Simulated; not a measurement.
# OsO2Na2Cl4, RPBE: a self-consistent calculation at fixed positions

Program: an electronic-structure code (development build), plane waves with its own PAW datasets. The cell is a known structure type with other elements put in, at an estimated volume. It was generated, and needn't be a real material.

## Input

Lengths are in Å, energies in eV and positions fractional. Keys for the starting density, mixing and convergence are left out.

```yaml
crystal:
  lattice:
    - [-3.300306, 3.300306, 4.131284]
    - [3.300306, -3.300306, 4.131284]
    - [3.300306, 3.300306, -4.131284]
  atoms:
    - { symbol: Os, position: [0.0, 0.0, 0.0] }
    - { symbol: O, position: [0.212, 0.212, 0.0] }
    - { symbol: O, position: [0.788, 0.788, 0.0] }
    - { symbol: Na, position: [0.75, 0.25, 0.5] }
    - { symbol: Na, position: [0.25, 0.75, 0.5] }
    - { symbol: Cl, position: [0.23, 0.23, 0.46] }
    - { symbol: Cl, position: [0.23, 0.77, 0.0] }
    - { symbol: Cl, position: [0.77, 0.77, 0.54] }
    - { symbol: Cl, position: [0.77, 0.23, 0.0] }
kpoints:
  mp_grid: { grid: [4, 4, 4], shift: [0.0, 0.0, 0.0] }
magnetization:
  spin_polarized: false
scf:
  occupations: { method: fermi_dirac }
  lower_state_search: "off"
hamiltonian:
  pseudopotentials: { kind: paw }
  xc: rpbe
basis:
  ecutwfc: 420
```

## Result

- Free energy: -19850.3060 eV per cell, -2205.5896 eV per atom (its zero depends on the PAW datasets)
- Energy extrapolated to zero smearing: -19850.3033 eV per cell
- Valence electrons: 74
- k-points at the start of the run: 13
- Spin: not polarised

Electrons near each atom are the smooth valence density's integral over a sphere (radii in Å: Os 1.40, O 0.95, Na 1.40, Cl 1.28). The spheres may overlap, only waves up to 11 Å⁻¹ are summed, and the values aren't ionic charges.

| Atom | Electrons |
|---|---|
| Os 1 | 16.68 |
| O 2 | 5.69 |
| O 3 | 5.69 |
| Na 4 | 8.11 |
| Na 5 | 8.11 |
| Cl 6 | 6.49 |
| Cl 7 | 6.49 |
| Cl 8 | 6.49 |
| Cl 9 | 6.49 |

Long-wave Fourier components of the smooth valence density, as its integral over the cell times exp(-iG·r), in electrons:

| h k l | d, Å | Re | Im |
|---|---|---|---|
| 0 1 -1 | 5.157 | 18.1 | 0.00 |
| 0 1 0 | 5.157 | 18.1 | 0.00 |
| 1 0 0 | 5.157 | 18.1 | 0.00 |
| 1 0 -1 | 5.157 | 18.1 | 0.00 |
| 0 0 1 | 4.667 | 8.02 | 0.00 |
| 1 -1 0 | 4.667 | 8.02 | 0.00 |
| 1 1 -1 | 4.131 | 7.28 | 0.00 |
| 1 -1 1 | 3.300 | 17.3 | 0.00 |
| 1 -1 -1 | 3.300 | 17.3 | 0.00 |
| 0 2 -1 | 3.094 | 14.7 | 0.00 |
| 1 1 0 | 3.094 | 14.7 | 0.00 |
| 1 1 -2 | 3.094 | 14.7 | 0.00 |
| 2 0 -1 | 3.094 | 14.7 | 0.00 |
| 0 1 1 | 2.780 | 8.59 | 0.00 |

This state isn't known to be the ground state.
